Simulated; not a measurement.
# O6Tb2H6, r2SCAN: a self-consistent calculation at fixed positions

Program: an electronic-structure code (development build), plane waves with its own PAW datasets. The cell matches entry 2106244 of the Crystallography Open Database, at 1.035 times its volume per atom.

## Input

Lengths are in Å, energies in eV and positions fractional. Keys for the starting density, mixing and convergence are left out.

```yaml
crystal:
  lattice:
    - [6.380976, 0.0, 0.0]
    - [-3.190488, 5.526089, 0.0]
    - [0.0, 0.0, 3.641648]
  atoms:
    - { symbol: O, position: [0.3946, 0.3117, 0.25] }
    - { symbol: O, position: [0.0829, 0.3946, 0.75] }
    - { symbol: O, position: [0.6883, 0.0829, 0.25] }
    - { symbol: O, position: [0.6054, 0.6883, 0.75] }
    - { symbol: O, position: [0.9171, 0.6054, 0.25] }
    - { symbol: O, position: [0.3117, 0.9171, 0.75] }
    - { symbol: Tb, position: [0.3333, 0.6667, 0.25] }
    - { symbol: Tb, position: [0.6666, 0.3333, 0.75] }
    - { symbol: H, position: [0.2754, 0.1426, 0.25] }
    - { symbol: H, position: [0.1328, 0.2754, 0.75] }
    - { symbol: H, position: [0.8574, 0.1328, 0.25] }
    - { symbol: H, position: [0.7246, 0.8574, 0.75] }
    - { symbol: H, position: [0.8672, 0.7246, 0.25] }
    - { symbol: H, position: [0.1426, 0.8672, 0.75] }
kpoints:
  mp_grid: { grid: [3, 3, 5], shift: [0.0, 0.0, 0.0] }
magnetization:
  spin_polarized: false
scf:
  occupations: { method: fermi_dirac }
  lower_state_search: standard
hamiltonian:
  pseudopotentials: { kind: paw }
  xc: r2scan
basis:
  ecutwfc: 500
```

## Result

- Free energy: -23422.3773 eV per cell, -1673.0270 eV per atom (its zero depends on the PAW datasets)
- Energy extrapolated to zero smearing: -23422.3771 eV per cell
- Valence electrons: 80
- k-points at the start of the run: 23 (the crystal's symmetry wasn't imposed)
- Spin: not polarised

Electrons near each atom are the smooth valence density's integral over a sphere (radii in Å: O 0.95, Tb 1.40, H 0.66). The spheres may overlap, only waves up to 11 Å⁻¹ are summed, and the values aren't ionic charges.

| Atom | Electrons |
|---|---|
| O 1 | 5.88 |
| O 2 | 5.88 |
| O 3 | 5.88 |
| O 4 | 5.88 |
| O 5 | 5.88 |
| O 6 | 5.88 |
| Tb 7 | 16.61 |
| Tb 8 | 16.61 |
| H 9 | 1.08 |
| H 10 | 1.08 |
| H 11 | 1.08 |
| H 12 | 1.08 |
| H 13 | 1.08 |
| H 14 | 1.08 |

Long-wave Fourier components of the smooth valence density, as its integral over the cell times exp(-iG·r), in electrons:

| h k l | d, Å | Re | Im |
|---|---|---|---|
| 0 1 0 | 5.526 | -17.5 | 0.00 |
| 1 0 0 | 5.526 | -17.5 | 0.00 |
| 1 -1 0 | 5.526 | -17.5 | 0.00 |
| 0 0 1 | 3.642 | -0.06 | 0.00 |
| 1 1 0 | 3.191 | 12.6 | 0.01 |
| 1 -2 0 | 3.191 | 12.6 | 0.01 |
| 2 -1 0 | 3.191 | 12.6 | 0.02 |
| 0 1 1 | 3.041 | 12.2 | 0.00 |
| 0 1 -1 | 3.041 | -12.1 | 0.00 |
| 1 0 1 | 3.041 | -12.1 | -0.01 |
| 1 0 -1 | 3.041 | 12.2 | 0.01 |
| 1 -1 1 | 3.041 | 12.2 | 0.01 |
| 1 -1 -1 | 3.041 | -12.1 | -0.01 |
| 0 2 0 | 2.763 | -11.9 | 0.00 |

This state isn't known to be the ground state.
